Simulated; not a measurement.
# Ru4S7, r2SCAN: a self-consistent calculation at fixed positions

Program: an electronic-structure code (development build), plane waves with its own PAW datasets. The cell is a crystal's, with a point defect. It was generated, and needn't be a real material.

## Input

Lengths are in Å, energies in eV and positions fractional. Keys for the starting density, mixing and convergence are left out.

```yaml
crystal:
  lattice:
    - [5.68896, -0.059909, 0.009516]
    - [-0.059909, 5.747464, -0.008062]
    - [0.009516, -0.008062, 5.735601]
  atoms:
    - { symbol: Ru, position: [0.005906, 0.004373, 0.987856] }
    - { symbol: Ru, position: [0.49589, 0.996003, 0.513579] }
    - { symbol: Ru, position: [0.496696, 0.509457, 0.035064] }
    - { symbol: Ru, position: [0.991073, 0.482929, 0.510288] }
    - { symbol: S, position: [0.85538, 0.374743, 0.124846] }
    - { symbol: S, position: [0.134576, 0.893056, 0.371542] }
    - { symbol: S, position: [0.352215, 0.113072, 0.86528] }
    - { symbol: S, position: [0.360501, 0.346613, 0.370913] }
    - { symbol: S, position: [0.123185, 0.630303, 0.850701] }
    - { symbol: S, position: [0.848739, 0.164108, 0.629625] }
    - { symbol: S, position: [0.617496, 0.882831, 0.130756] }
kpoints:
  mp_grid: { grid: [3, 3, 3], shift: [0.0, 0.5, 0.5] }
magnetization:
  spin_polarized: false
scf:
  occupations: { method: fermi_dirac, width: 0.0268 }
  lower_state_search: "off"
hamiltonian:
  pseudopotentials: { kind: paw }
  xc: r2scan
basis:
  ecutwfc: 500
```

## Result

- Free energy: -29905.5866 eV per cell, -2718.6897 eV per atom (its zero depends on the PAW datasets)
- Energy extrapolated to zero smearing: -29905.5785 eV per cell
- Valence electrons: 106
- k-points at the start of the run: 14
- Spin: not polarised

Electrons near each atom are the smooth valence density's integral over a sphere (radii in Å: Ru 1.40, S 1.32). The spheres may overlap, only waves up to 11 Å⁻¹ are summed, and the values aren't ionic charges.

| Atom | Electrons |
|---|---|
| Ru 1 | 15.46 |
| Ru 2 | 15.47 |
| Ru 3 | 15.30 |
| Ru 4 | 15.47 |
| S 5 | 5.47 |
| S 6 | 5.43 |
| S 7 | 5.59 |
| S 8 | 5.46 |
| S 9 | 5.46 |
| S 10 | 5.68 |
| S 11 | 5.47 |

Long-wave Fourier components of the smooth valence density, as its integral over the cell times exp(-iG·r), in electrons:

| h k l | d, Å | Re | Im |
|---|---|---|---|
| 0 1 0 | 5.747 | 4.09 | -5.55 |
| 0 0 1 | 5.736 | 2.44 | -2.84 |
| 1 0 0 | 5.688 | 2.88 | -3.96 |
| 1 -1 0 | 4.086 | -5.23 | 0.13 |
| 0 1 -1 | 4.065 | -3.01 | -0.55 |
| 0 1 1 | 4.054 | 0.45 | 8.48 |
| 1 0 1 | 4.045 | 0.52 | 6.86 |
| 1 0 -1 | 4.032 | -3.42 | -4.62 |
| 1 1 0 | 4.001 | -0.14 | -1.80 |
| 1 -1 1 | 3.334 | 36.5 | -5.97 |
| 1 -1 -1 | 3.321 | 36.2 | 6.45 |
| 1 1 1 | 3.282 | 31.7 | -3.74 |
| 1 1 -1 | 3.281 | 35.9 | 1.54 |
| 0 2 0 | 2.873 | 35.9 | 3.38 |

This state isn't known to be the ground state.
